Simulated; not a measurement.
# PrPd3, a composed functional: a self-consistent calculation at fixed positions

Program: an electronic-structure code (development build), plane waves with its own PAW datasets. The cell matches entry 1523654 of the Crystallography Open Database, at 0.997 times its volume per atom.

## Input

Lengths are in Å, energies in eV and positions fractional. Keys for the starting density, mixing and convergence are left out.

```yaml
crystal:
  lattice:
    - [4.134214, 0.0, 0.0]
    - [0.0, 4.134214, 0.0]
    - [0.0, 0.0, 4.134214]
  atoms:
    - { symbol: Pr, position: [0.0, 0.0, 0.0] }
    - { symbol: Pd, position: [0.0, 0.5, 0.5] }
    - { symbol: Pd, position: [0.5, 0.0, 0.5] }
    - { symbol: Pd, position: [0.5, 0.5, 0.0] }
kpoints:
  mp_grid: { grid: [4, 4, 4], shift: [0.5, 0.5, 0.5] }
magnetization:
  spin_polarized: false
scf:
  occupations: { method: cold, width: 0.0288 }
hamiltonian:
  pseudopotentials: { kind: paw }
  xc: { exchange: r2scan, correlation: pbe }
basis:
  ecutwfc: 500
```

## Result

- Free energy: -27905.5154 eV per cell, -6976.3789 eV per atom (its zero depends on the PAW datasets)
- Energy extrapolated to zero smearing: -27905.5152 eV per cell
- Valence electrons: 67
- k-points at the start of the run: 32 (the crystal's symmetry wasn't imposed)
- Spin: not polarised

Electrons near each atom are the smooth valence density's integral over a sphere (radii in Å: Pr 1.40, Pd 1.40). The spheres may overlap, only waves up to 11 Å⁻¹ are summed, and the values aren't ionic charges.

| Atom | Electrons |
|---|---|
| Pr 1 | 10.54 |
| Pd 2 | 17.36 |
| Pd 3 | 17.36 |
| Pd 4 | 17.36 |

Long-wave Fourier components of the smooth valence density, as its integral over the cell times exp(-iG·r), in electrons:

| h k l | d, Å | Re | Im |
|---|---|---|---|
| 0 0 1 | 4.134 | -6.25 | 0.00 |
| 0 1 0 | 4.134 | -6.24 | 0.00 |
| 1 0 0 | 4.134 | -6.24 | 0.00 |
| 0 1 1 | 2.923 | -6.10 | 0.00 |
| 0 1 -1 | 2.923 | -6.10 | 0.00 |
| 1 0 1 | 2.923 | -6.10 | 0.00 |
| 1 0 -1 | 2.923 | -6.10 | 0.00 |
| 1 1 0 | 2.923 | -6.12 | 0.00 |
| 1 -1 0 | 2.923 | -6.12 | 0.00 |
| 1 1 1 | 2.387 | 31.8 | 0.00 |
| 1 1 -1 | 2.387 | 31.8 | 0.00 |
| 1 -1 1 | 2.387 | 31.8 | 0.00 |
| 1 -1 -1 | 2.387 | 31.8 | 0.00 |
| 0 0 2 | 2.067 | 25.9 | 0.00 |

This state isn't known to be the ground state.
